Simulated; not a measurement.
# Cu2Si2Lu2, PBEsol: a self-consistent calculation at fixed positions

Program: an electronic-structure code (development build), plane waves with its own PAW datasets. The cell is a known structure type with other elements put in, then strained and with its atoms displaced. It was generated, and needn't be a real material.

## Input

Lengths are in Å, energies in eV and positions fractional. Keys for the starting density, mixing and convergence are left out.

```yaml
crystal:
  lattice:
    - [3.991723, -0.029655, 0.00641]
    - [-2.021544, 3.552147, -0.122651]
    - [0.011746, -0.252745, 7.313393]
  atoms:
    - { symbol: Cu, position: [0.385931, 0.679167, 0.246033], spin: 1, spin_axis: [0.41605, -0.89948, -0.13353] }
    - { symbol: Cu, position: [0.642786, 0.399289, 0.785949], spin: 1, spin_axis: [-0.31882, -0.66839, 0.67202] }
    - { symbol: Si, position: [0.293508, 0.719217, 0.746844] }
    - { symbol: Si, position: [0.641678, 0.392139, 0.239773] }
    - { symbol: Lu, position: [0.052106, 0.043254, 0.97278] }
    - { symbol: Lu, position: [0.901455, 0.922685, 0.480704] }
kpoints:
  mp_grid: { grid: [5, 5, 3], shift: [0.0, 0.0, 0.5] }
magnetization:
  noncollinear: true
  spin_orbit: false
scf:
  occupations: { method: fermi_dirac }
hamiltonian:
  pseudopotentials: { kind: paw }
  xc: pbesol
basis:
  ecutwfc: 420
```

## Result

- Free energy: -43644.5440 eV per cell, -7274.0907 eV per atom (its zero depends on the PAW datasets)
- Energy extrapolated to zero smearing: -43644.5107 eV per cell
- Valence electrons: 96
- k-points at the start of the run: 38
- Spin: spinor wavefunctions, with every site's spin moment under 0.01 μB

Electrons near each atom are the smooth valence density's integral over a sphere (radii in Å: Cu 1.40, Si 1.40, Lu 1.40). The spheres may overlap, only waves up to 11 Å⁻¹ are summed, and the values aren't ionic charges.

| Atom | Electrons |
|---|---|
| Cu 1 | 19.14 |
| Cu 2 | 19.01 |
| Si 3 | 3.66 |
| Si 4 | 4.18 |
| Lu 5 | 23.12 |
| Lu 6 | 23.01 |

Long-wave Fourier components of the smooth valence density, as the integral over the cell of the density times exp(-iG·r), in electrons:

| h k l | d, Å | Re | Im |
|---|---|---|---|
| 0 0 1 | 7.301 | 4.49 | 0.70 |
| 0 0 2 | 3.650 | 3.04 | 16.9 |
| 0 1 0 | 3.531 | 13.7 | 9.21 |
| 1 -1 0 | 3.497 | 32.2 | -0.07 |
| 1 0 0 | 3.453 | 9.92 | 6.44 |
| 0 1 -1 | 3.267 | -23.5 | -11.4 |
| 1 -1 1 | 3.199 | 27.7 | -2.21 |
| 1 0 -1 | 3.160 | 16.4 | -17.2 |
| 1 -1 -1 | 3.110 | -27.3 | -10.6 |
| 0 1 1 | 3.097 | 20.1 | -18.0 |
| 1 0 1 | 3.085 | -16.7 | -9.47 |
| 0 1 -2 | 2.629 | 40.6 | -6.14 |
| 1 -1 2 | 2.572 | 39.4 | 10.0 |
| 1 0 -2 | 2.549 | 49.5 | -1.40 |

This state isn't known to be the ground state.
